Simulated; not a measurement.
# Sb4Eu4Ag4, LDA: a self-consistent calculation at fixed positions

Program: an electronic-structure code (development build), plane waves with its own PAW datasets. The cell is strained, with displaced atoms. It was generated, and needn't be a real material.

## Input

Lengths are in Å, energies in eV and positions fractional. Keys for the starting density, mixing and convergence are left out.

```yaml
crystal:
  lattice:
    - [7.353445, 4.204062, -0.019232]
    - [-2.46337, 4.22523, 0.020752]
    - [2.410212, 4.236281, 8.434465]
  atoms:
    - { symbol: Sb, position: [0.02302, 0.409867, 0.257387] }
    - { symbol: Sb, position: [0.569552, 0.90033, 0.274988] }
    - { symbol: Sb, position: [0.463876, 0.128875, 0.750186] }
    - { symbol: Sb, position: [0.948747, 0.657911, 0.76088] }
    - { symbol: Eu, position: [0.011114, 0.970664, 0.97752] }
    - { symbol: Eu, position: [0.490839, 0.491431, 0.99964] }
    - { symbol: Eu, position: [0.218834, 0.257262, 0.529967] }
    - { symbol: Eu, position: [0.759697, 0.786626, 0.469002] }
    - { symbol: Ag, position: [0.298285, 0.595792, 0.739949] }
    - { symbol: Ag, position: [0.790599, 0.129724, 0.750716] }
    - { symbol: Ag, position: [0.25151, 0.884272, 0.246485] }
    - { symbol: Ag, position: [0.722457, 0.372561, 0.217802] }
kpoints:
  mp_grid: { grid: [3, 4, 2], shift: [0.5, 0.0, 0.0] }
magnetization:
  spin_polarized: false
scf:
  occupations: { method: fermi_dirac, width: 0.0421 }
  lower_state_search: "off"
hamiltonian:
  pseudopotentials: { kind: paw }
  xc: lda
basis:
  ecutwfc: 420
```

## Result

- Free energy: -89416.9697 eV per cell, -7451.4141 eV per atom (its zero depends on the PAW datasets)
- Energy extrapolated to zero smearing: -89416.2852 eV per cell
- Valence electrons: 204
- k-points at the start of the run: 14
- Spin: not polarised

Electrons near each atom are the smooth valence density's integral over a sphere (radii in Å: Sb 1.40, Eu 1.40, Ag 1.40). The spheres may overlap, only waves up to 11 Å⁻¹ are summed, and the values aren't ionic charges.

| Atom | Electrons |
|---|---|
| Sb 1 | 13.14 |
| Sb 2 | 13.27 |
| Sb 3 | 13.16 |
| Sb 4 | 13.19 |
| Eu 5 | 14.70 |
| Eu 6 | 14.65 |
| Eu 7 | 14.68 |
| Eu 8 | 14.72 |
| Ag 9 | 18.07 |
| Ag 10 | 18.10 |
| Ag 11 | 17.99 |
| Ag 12 | 18.20 |

Long-wave Fourier components of the smooth valence density, as its integral over the cell times exp(-iG·r), in electrons:

| h k l | d, Å | Re | Im |
|---|---|---|---|
| 0 0 1 | 8.433 | 1.51 | 2.59 |
| 1 0 0 | 7.583 | 0.65 | 3.36 |
| 1 0 1 | 7.556 | 5.46 | 4.70 |
| 0 1 1 | 4.708 | 0.53 | -0.72 |
| 1 0 -1 | 4.694 | -8.15 | -1.29 |
| 0 1 0 | 4.686 | 2.12 | -0.11 |
| 1 0 2 | 4.675 | -3.01 | -0.45 |
| 1 -1 0 | 4.251 | -6.35 | 2.43 |
| 2 0 1 | 4.235 | 0.77 | 9.99 |
| 1 1 1 | 4.220 | -4.44 | 7.36 |
| 0 0 2 | 4.217 | -57.1 | 1.26 |
| 1 -1 -1 | 3.811 | 12.7 | -26.1 |
| 2 0 0 | 3.792 | -17.2 | 7.29 |
| 1 1 2 | 3.781 | -11.4 | -8.05 |

This state isn't known to be the ground state.
